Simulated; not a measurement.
# Ag2Tb, PBE: a self-consistent calculation at fixed positions

Program: an electronic-structure code (development build), plane waves with its own PAW datasets. The cell is strained, with displaced atoms. It was generated, and needn't be a real material.

## Input

Lengths are in Å, energies in eV and positions fractional. Keys for the starting density, mixing and convergence are left out.

```yaml
crystal:
  lattice:
    - [0.008499, 3.766549, -0.060086]
    - [3.837053, 0.008499, -0.073186]
    - [2.014047, 1.962457, -4.710428]
  atoms:
    - { symbol: Ag, position: [0.411774, 0.312892, 0.336722] }
    - { symbol: Ag, position: [0.676624, 0.756971, 0.631001] }
    - { symbol: Tb, position: [0.056468, 0.963857, 0.046769] }
kpoints:
  mp_grid: { grid: [5, 5, 4], shift: [0.0, 0.5, 0.5] }
magnetization:
  spin_polarized: false
scf:
  occupations: { method: fermi_dirac }
  lower_state_search: "off"
hamiltonian:
  pseudopotentials: { kind: paw }
  xc: pbe
basis:
  ecutwfc: 420
```

## Result

- Free energy: -25120.0652 eV per cell, -8373.3551 eV per atom (its zero depends on the PAW datasets)
- Energy extrapolated to zero smearing: -25119.6290 eV per cell
- Valence electrons: 57
- k-points at the start of the run: 50
- Spin: not polarised

Electrons near each atom are the smooth valence density's integral over a sphere (radii in Å: Ag 1.40, Tb 1.40). The spheres may overlap, only waves up to 11 Å⁻¹ are summed, and the values aren't ionic charges.

| Atom | Electrons |
|---|---|
| Ag 1 | 18.17 |
| Ag 2 | 18.13 |
| Tb 3 | 16.91 |

Long-wave Fourier components of the smooth valence density, as its integral over the cell times exp(-iG·r), in electrons:

| h k l | d, Å | Re | Im |
|---|---|---|---|
| 0 0 1 | 4.639 | -4.67 | -6.28 |
| 0 1 1 | 3.593 | -6.07 | 1.39 |
| 1 0 1 | 3.528 | 5.26 | -6.95 |
| 0 1 0 | 3.497 | 7.81 | 3.98 |
| 1 0 0 | 3.451 | -5.93 | 0.68 |
| 1 1 1 | 2.691 | 31.1 | -13.3 |
| 1 -1 0 | 2.682 | 28.3 | -6.98 |
| 0 1 2 | 2.454 | 30.2 | -3.78 |
| 1 0 2 | 2.428 | 24.4 | -9.24 |
| 1 1 2 | 2.380 | -4.43 | -2.75 |
| 0 1 -1 | 2.363 | 25.4 | -1.05 |
| 1 0 -1 | 2.353 | 28.1 | -8.07 |
| 1 -1 -1 | 2.326 | 7.33 | -2.39 |
| 0 0 2 | 2.320 | 2.30 | -6.30 |

This state isn't known to be the ground state.
